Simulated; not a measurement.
# Ge4C4Si4, PBE: a self-consistent calculation at fixed positions

Program: an electronic-structure code (development build), plane waves with its own PAW datasets. The cell is a known structure type with other elements put in, then strained and with its atoms displaced. It was generated, and needn't be a real material.

## Input

Lengths are in Å, energies in eV and positions fractional. Keys for the starting density, mixing and convergence are left out.

```yaml
crystal:
  lattice:
    - [6.321431, 0.001865, 0.002801]
    - [0.001865, 6.328512, -0.01114]
    - [0.001683, -0.006692, 3.806196]
  atoms:
    - { symbol: Ge, position: [0.136976, 0.674736, 0.49089] }
    - { symbol: Ge, position: [0.327803, 0.180806, 0.504183] }
    - { symbol: Ge, position: [0.845913, 0.331147, 0.49173] }
    - { symbol: Ge, position: [0.695858, 0.801445, 0.481406] }
    - { symbol: C, position: [0.002484, 0.99799, 0.027243] }
    - { symbol: C, position: [0.484431, 0.516904, 0.011017] }
    - { symbol: Si, position: [0.350341, 0.885934, 0.975068] }
    - { symbol: Si, position: [0.154486, 0.364726, 0.022131] }
    - { symbol: Si, position: [0.613225, 0.147814, 0.035566] }
    - { symbol: Si, position: [0.901736, 0.644355, 0.024063] }
    - { symbol: C, position: [0.980537, 0.008894, 0.451628] }
    - { symbol: C, position: [0.528404, 0.486969, 0.526395] }
kpoints:
  mp_grid: { grid: [3, 3, 5], shift: [0.0, 0.0, 0.5] }
magnetization:
  spin_polarized: false
scf:
  occupations: { method: fermi_dirac }
  lower_state_search: "off"
hamiltonian:
  pseudopotentials: { kind: paw }
  xc: pbe
basis:
  ecutwfc: 420
```

## Result

- Free energy: -20708.4810 eV per cell, -1725.7068 eV per atom (its zero depends on the PAW datasets)
- Energy extrapolated to zero smearing: -20708.3863 eV per cell
- Valence electrons: 88
- k-points at the start of the run: 23
- Spin: not polarised

Electrons near each atom are the smooth valence density's integral over a sphere (radii in Å: Ge 1.40, C 1.06, Si 1.40). The spheres may overlap, only waves up to 11 Å⁻¹ are summed, and the values aren't ionic charges.

| Atom | Electrons |
|---|---|
| Ge 1 | 13.14 |
| Ge 2 | 13.16 |
| Ge 3 | 13.08 |
| Ge 4 | 13.05 |
| C 5 | 3.60 |
| C 6 | 3.40 |
| Si 7 | 3.34 |
| Si 8 | 3.56 |
| Si 9 | 3.38 |
| Si 10 | 3.72 |
| C 11 | 3.72 |
| C 12 | 3.53 |

Long-wave Fourier components of the smooth valence density, as its integral over the cell times exp(-iG·r), in electrons:

| h k l | d, Å | Re | Im |
|---|---|---|---|
| 0 1 0 | 6.329 | -2.33 | 0.36 |
| 1 0 0 | 6.321 | 5.44 | 1.03 |
| 1 1 0 | 4.474 | -5.26 | 1.56 |
| 1 -1 0 | 4.471 | 1.66 | -4.50 |
| 0 0 1 | 3.806 | -36.1 | -3.83 |
| 0 1 -1 | 3.267 | 1.12 | 0.84 |
| 1 0 1 | 3.262 | -2.40 | -4.66 |
| 1 0 -1 | 3.260 | -5.75 | -0.82 |
| 0 1 1 | 3.257 | 3.26 | -0.82 |
| 0 2 0 | 3.164 | -16.4 | -1.53 |
| 2 0 0 | 3.161 | -9.09 | 1.58 |
| 1 -1 1 | 2.903 | 4.92 | 2.82 |
| 1 1 -1 | 2.902 | 8.88 | -0.15 |
| 1 1 1 | 2.896 | 9.97 | -0.23 |

This state isn't known to be the ground state.
